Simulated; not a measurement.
# SiI2, LDA: a self-consistent calculation at fixed positions

Program: an electronic-structure code (development build), plane waves with its own PAW datasets. The cell is a known structure type with other elements put in, at an estimated volume, with no exact symmetry. It was generated, and needn't be a real material.

## Input

Lengths are in Å, energies in eV and positions fractional. Keys for the starting density, mixing and convergence are left out.

```yaml
crystal:
  lattice:
    - [2.11418936, 3.6667195, -0.00386284]
    - [-2.09625523, 3.65636472, -0.02908871]
    - [0.04086322, -0.03081739, 6.81129138]
  atoms:
    - { symbol: Si, position: [0.044052, 0.048113, 0.022594] }
    - { symbol: I, position: [0.378619, 0.35976, 0.271223] }
    - { symbol: I, position: [0.337396, 0.300745, 0.71351] }
kpoints:
  mp_grid: { grid: [5, 5, 3], shift: [0.5, 0.5, 0.5] }
magnetization:
  spin_polarized: false
scf:
  occupations: { method: gaussian, width: 0.0574 }
  lower_state_search: "off"
hamiltonian:
  pseudopotentials: { kind: paw }
  xc: lda
basis:
  ecutwfc: 420
```

## Result

- Free energy: -15319.4779 eV per cell, -5106.4926 eV per atom (its zero depends on the PAW datasets)
- Energy extrapolated to zero smearing: -15319.4779 eV per cell
- Valence electrons: 38
- k-points at the start of the run: 38
- Spin: not polarised

Electrons near each atom are the smooth valence density's integral over a sphere (radii in Å: Si 1.40, I 1.40). The spheres may overlap, only waves up to 11 Å⁻¹ are summed, and the values aren't ionic charges.

| Atom | Electrons |
|---|---|
| Si 1 | 2.68 |
| I 2 | 15.06 |
| I 3 | 15.06 |

Long-wave Fourier components of the smooth valence density, as its integral over the cell times exp(-iG·r), in electrons:

| h k l | d, Å | Re | Im |
|---|---|---|---|
| 0 0 1 | 6.811 | -2.49 | -0.59 |
| 1 1 0 | 3.661 | -7.17 | 19.9 |
| 1 0 0 | 3.658 | -13.1 | -18.5 |
| 0 1 0 | 3.642 | -9.63 | -20.6 |
| 0 0 2 | 3.405 | -19.6 | -2.41 |
| 1 1 -1 | 3.237 | 0.12 | 2.32 |
| 0 1 -1 | 3.232 | 1.07 | -0.30 |
| 1 0 1 | 3.231 | 4.91 | 4.77 |
| 1 0 -1 | 3.215 | 1.83 | 0.63 |
| 1 1 1 | 3.213 | 5.18 | -9.93 |
| 0 1 1 | 3.192 | 4.36 | 6.30 |
| 0 1 -2 | 2.506 | 9.95 | 13.8 |
| 1 1 -2 | 2.505 | 5.36 | -16.3 |
| 1 0 2 | 2.500 | 8.63 | 12.2 |

This state isn't known to be the ground state.
